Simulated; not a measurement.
# Ge2PrNi2, PBE: a self-consistent calculation at fixed positions

Program: an electronic-structure code (development build), plane waves with its own PAW datasets. The cell is a known structure type with other elements put in, then strained and with its atoms displaced. It was generated, and needn't be a real material.

## Input

Lengths are in Å, energies in eV and positions fractional. Keys for the starting density, mixing and convergence are left out.

```yaml
crystal:
  lattice:
    - [-0.014537, 4.098412, -0.023939]
    - [4.071054, -0.014537, 0.005351]
    - [2.022191, 2.069083, -4.649517]
  atoms:
    - { symbol: Ge, position: [0.371155, 0.371632, 0.260326] }
    - { symbol: Ge, position: [0.617386, 0.593314, 0.760489] }
    - { symbol: Pr, position: [0.989376, 0.011928, 0.007138] }
    - { symbol: Ni, position: [0.735418, 0.23393, 0.50519] }
    - { symbol: Ni, position: [0.24994, 0.725039, 0.510751] }
kpoints:
  mp_grid: { grid: [5, 5, 4], shift: [0.0, 0.0, 0.0] }
magnetization:
  spin_polarized: false
scf:
  occupations: { method: fermi_dirac }
  lower_state_search: "off"
hamiltonian:
  pseudopotentials: { kind: paw }
  xc: pbe
basis:
  ecutwfc: 420
```

## Result

- Free energy: -27206.5249 eV per cell, -5441.3050 eV per atom (its zero depends on the PAW datasets)
- Energy extrapolated to zero smearing: -27206.3257 eV per cell
- Valence electrons: 77
- k-points at the start of the run: 51
- Spin: not polarised

Electrons near each atom are the smooth valence density's integral over a sphere (radii in Å: Ge 1.40, Pr 1.40, Ni 1.38). The spheres may overlap, only waves up to 11 Å⁻¹ are summed, and the values aren't ionic charges.

| Atom | Electrons |
|---|---|
| Ge 1 | 13.45 |
| Ge 2 | 13.43 |
| Pr 3 | 10.55 |
| Ni 4 | 17.88 |
| Ni 5 | 17.88 |

Long-wave Fourier components of the smooth valence density, as its integral over the cell times exp(-iG·r), in electrons:

| h k l | d, Å | Re | Im |
|---|---|---|---|
| 0 0 1 | 4.640 | -22.9 | 1.19 |
| 1 0 1 | 3.765 | -5.93 | 0.60 |
| 1 0 0 | 3.733 | -9.56 | -0.13 |
| 0 1 0 | 3.732 | -10.1 | -2.50 |
| 0 1 1 | 3.724 | -6.32 | -1.49 |
| 1 -1 0 | 2.898 | -2.61 | 1.57 |
| 1 1 1 | 2.878 | -2.60 | -2.10 |
| 1 0 2 | 2.483 | 14.3 | -1.15 |
| 1 -1 1 | 2.470 | 29.4 | -3.04 |
| 0 1 -1 | 2.466 | 15.8 | 1.99 |
| 0 1 2 | 2.460 | 17.1 | -0.92 |
| 1 0 -1 | 2.455 | 16.4 | 1.71 |
| 1 1 2 | 2.453 | 26.4 | 1.42 |
| 1 -1 -1 | 2.447 | 26.8 | -0.07 |

This state isn't known to be the ground state.
